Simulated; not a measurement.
# PbGe2Al2, a composed functional: a self-consistent calculation at fixed positions

Program: an electronic-structure code (development build), plane waves with its own PAW datasets. The cell is a known structure type with other elements put in, then strained and with its atoms displaced. It was generated, and needn't be a real material.

## Input

Lengths are in Å, energies in eV and positions fractional. Keys for the starting density, mixing and convergence are left out.

```yaml
crystal:
  lattice:
    - [2.165377, 3.603454, 0.012361]
    - [-2.208952, 3.628612, -0.026979]
    - [0.066416, -0.014248, 7.036131]
  atoms:
    - { symbol: Pb, position: [0.947275, 0.999569, 0.01478] }
    - { symbol: Ge, position: [0.336394, 0.349243, 0.754944] }
    - { symbol: Ge, position: [0.62655, 0.62698, 0.236965] }
    - { symbol: Al, position: [0.351599, 0.281277, 0.415739] }
    - { symbol: Al, position: [0.655676, 0.620663, 0.637575] }
kpoints:
  mp_grid: { grid: [5, 5, 3], shift: [0.5, 0.5, 0.0] }
magnetization:
  spin_polarized: false
scf:
  occupations: { method: fermi_dirac }
  lower_state_search: "off"
hamiltonian:
  pseudopotentials: { kind: paw }
  xc:
    exchange: { pbe: { weight: 1.0, kappa: 0.972, mu: 0.1305 } }
    correlation: { pbe: { weight: 1.0, beta: 0.0313 } }
basis:
  ecutwfc: 420
```

## Result

- Free energy: -21367.0294 eV per cell, -4273.4059 eV per atom (its zero depends on the PAW datasets)
- Energy extrapolated to zero smearing: -21367.0005 eV per cell
- Valence electrons: 48
- k-points at the start of the run: 38
- Spin: not polarised

Electrons near each atom are the smooth valence density's integral over a sphere (radii in Å: Pb 1.40, Ge 1.40, Al 1.40). The spheres may overlap, only waves up to 11 Å⁻¹ are summed, and the values aren't ionic charges.

| Atom | Electrons |
|---|---|
| Pb 1 | 12.00 |
| Ge 2 | 13.19 |
| Ge 3 | 12.96 |
| Al 4 | 2.05 |
| Al 5 | 2.08 |

Long-wave Fourier components of the smooth valence density, as its integral over the cell times exp(-iG·r), in electrons:

| h k l | d, Å | Re | Im |
|---|---|---|---|
| 0 0 1 | 7.035 | 10.3 | -0.54 |
| 0 1 0 | 3.762 | -5.80 | -1.33 |
| 1 0 0 | 3.723 | -5.78 | 1.38 |
| 1 1 0 | 3.616 | 3.18 | 1.86 |
| 0 0 2 | 3.518 | -12.2 | -2.77 |
| 0 1 -1 | 3.342 | -7.03 | 0.61 |
| 1 0 1 | 3.309 | 23.2 | 4.11 |
| 0 1 1 | 3.293 | 22.7 | 0.70 |
| 1 0 -1 | 3.272 | -7.99 | 2.04 |
| 1 1 -1 | 3.221 | 26.2 | 6.37 |
| 1 1 1 | 3.211 | -10.6 | -2.25 |
| 0 1 -2 | 2.592 | 15.8 | 1.18 |
| 1 0 2 | 2.575 | 18.4 | 2.91 |
| 0 1 2 | 2.547 | 18.8 | 0.52 |

This state isn't known to be the ground state.
